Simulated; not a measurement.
# S4Cr2Cu2, r2SCAN: a self-consistent calculation at fixed positions

Program: an electronic-structure code (development build), plane waves with its own PAW datasets. The cell matches entry 1537383 of the Crystallography Open Database, at 0.973 times its volume per atom.

## Input

Lengths are in Å, energies in eV and positions fractional. Keys for the starting density, mixing and convergence are left out.

```yaml
crystal:
  lattice:
    - [1.73040111, -0.99905392, 12.46760939]
    - [-1.73040111, 0.99904401, 6.23380469]
    - [1.73040111, 2.99714194, 0.0]
  atoms:
    - { symbol: S, position: [0.26, 0.26, 0.0] }
    - { symbol: S, position: [0.76, 0.26, 0.5] }
    - { symbol: Cr, position: [0.36, 0.86, 0.5] }
    - { symbol: Cr, position: [0.86, 0.86, 0.0] }
    - { symbol: S, position: [0.13, 0.13, 0.0] }
    - { symbol: S, position: [0.63, 0.13, 0.5] }
    - { symbol: Cu, position: [0.0, 0.0, 0.0] }
    - { symbol: Cu, position: [0.5, 0.0, 0.5] }
kpoints:
  mp_grid: { grid: [3, 6, 5], shift: [0.0, 0.0, 0.5] }
magnetization:
  spin_polarized: true
scf:
  occupations: { method: fermi_dirac, width: 0.0134 }
hamiltonian:
  pseudopotentials: { kind: paw }
  xc: r2scan
basis:
  ecutwfc: 500
```

## Result

- Free energy: -23653.8813 eV per cell, -2956.7352 eV per atom (its zero depends on the PAW datasets)
- Energy extrapolated to zero smearing: -23653.8813 eV per cell
- Valence electrons: 90
- k-points at the start of the run: 46 (the crystal's symmetry wasn't imposed)
- Spin: collinear
- Total spin moment of the cell: about 0.0 μB

Electrons near each atom are the smooth valence density's integral over a sphere (radii in Å: S 1.32, Cr 1.40, Cu 1.40). The spheres may overlap, only waves up to 11 Å⁻¹ are summed, and the values aren't ionic charges. The spin moments are the program's own, from other spheres that don't overlap.

| Atom | Electrons | Spin moment, μB |
|---|---|---|
| S 1 | 5.71 | 0.00 |
| S 2 | 5.71 | 0.00 |
| Cr 3 | 13.82 | -2.44 |
| Cr 4 | 13.82 | 2.44 |
| S 5 | 5.61 | 0.03 |
| S 6 | 5.61 | -0.03 |
| Cu 7 | 18.47 | 0.03 |
| Cu 8 | 18.47 | -0.03 |

Long-wave Fourier components of the smooth valence density, as its integral over the cell times exp(-iG·r), in electrons:

| h k l | d, Å | Re | Im |
|---|---|---|---|
| 2 1 0 | 6.234 | 7.65 | 15.4 |
| 4 2 0 | 3.117 | 35.8 | -8.64 |
| 1 0 1 | 2.959 | 44.0 | 5.49 |
| 0 1 0 | 2.959 | 44.0 | 5.51 |
| 1 0 -1 | 2.959 | 44.0 | 5.49 |
| 2 0 0 | 2.854 | 20.0 | 13.7 |
| 1 1 -1 | 2.854 | 20.0 | 13.7 |
| 1 1 1 | 2.854 | 20.0 | 13.7 |
| 3 1 -1 | 2.523 | 11.3 | -6.50 |
| 3 1 1 | 2.523 | 11.3 | -6.50 |
| 2 2 0 | 2.523 | 11.3 | -6.51 |
| 4 1 0 | 2.339 | 18.1 | -15.1 |
| 3 2 -1 | 2.339 | 18.2 | -15.1 |
| 3 2 1 | 2.339 | 18.2 | -15.1 |

This state isn't known to be the ground state.
